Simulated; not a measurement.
# CoCeGe3, PBE: a self-consistent calculation at fixed positions

Program: an electronic-structure code (development build), plane waves with its own PAW datasets. The cell matches entry 1527922 of the Crystallography Open Database, at 0.974 times its volume per atom.

## Input

Lengths are in Å, energies in eV and positions fractional. Keys for the starting density, mixing and convergence are left out.

```yaml
crystal:
  lattice:
    - [-2.14089038, 2.14089038, 4.87231993]
    - [2.14089038, -2.14089038, 4.87231993]
    - [2.14089038, 2.14089038, -4.87231993]
  atoms:
    - { symbol: Co, position: [0.0, 0.0, 0.0], spin: 3.0 }
    - { symbol: Ce, position: [0.3344, 0.3344, 0.0], spin: -1.0 }
    - { symbol: Ge, position: [0.7707, 0.7707, 0.0] }
    - { symbol: Ge, position: [0.5985, 0.0985, 0.5] }
    - { symbol: Ge, position: [0.0985, 0.5985, 0.5] }
kpoints:
  mp_grid: { grid: [5, 5, 6], shift: [0.5, 0.5, 0.0] }
magnetization:
  spin_polarized: true
scf:
  occupations: { method: fermi_dirac }
hamiltonian:
  pseudopotentials: { kind: paw }
  xc: pbe
basis:
  ecutwfc: 420
```

## Result

- Free energy: -24589.6246 eV per cell, -4917.9249 eV per atom (its zero depends on the PAW datasets)
- Energy extrapolated to zero smearing: -24589.5272 eV per cell
- Valence electrons: 71
- k-points at the start of the run: 48
- Spin: collinear
- Total spin moment of the cell: about -0.4 μB

Electrons near each atom are the smooth valence density's integral over a sphere (radii in Å: Co 1.39, Ce 1.40, Ge 1.40). The spheres may overlap, only waves up to 11 Å⁻¹ are summed, and the values aren't ionic charges. The spin moments are the program's own, from other spheres that don't overlap.

| Atom | Electrons | Spin moment, μB |
|---|---|---|
| Co 1 | 17.13 | 0.03 |
| Ce 2 | 9.37 | -0.38 |
| Ge 3 | 13.20 | 0.00 |
| Ge 4 | 13.13 | 0.00 |
| Ge 5 | 13.13 | 0.00 |

Long-wave Fourier components of the smooth valence density, as its integral over the cell times exp(-iG·r), in electrons:

| h k l | d, Å | Re | Im |
|---|---|---|---|
| 1 1 -1 | 4.872 | 7.38 | -12.4 |
| 0 1 0 | 3.920 | 12.3 | 5.24 |
| 0 1 -1 | 3.920 | 12.3 | 5.24 |
| 1 0 0 | 3.920 | 12.3 | 5.24 |
| 1 0 -1 | 3.920 | 12.3 | 5.24 |
| 0 0 1 | 3.028 | 7.58 | 0.00 |
| 1 -1 0 | 3.028 | 7.58 | 0.00 |
| 2 1 -2 | 2.588 | 11.6 | -8.23 |
| 1 2 -2 | 2.588 | 11.6 | -8.23 |
| 1 2 -1 | 2.588 | 11.6 | -8.23 |
| 2 1 -1 | 2.588 | 11.6 | -8.23 |
| 2 0 -1 | 2.572 | -4.33 | 21.8 |
| 0 2 -1 | 2.572 | -4.33 | 21.8 |
| 1 1 0 | 2.572 | -4.32 | 21.8 |

This state isn't known to be the ground state. An open f shell has many self-consistent states, and a run often ends in a higher one.
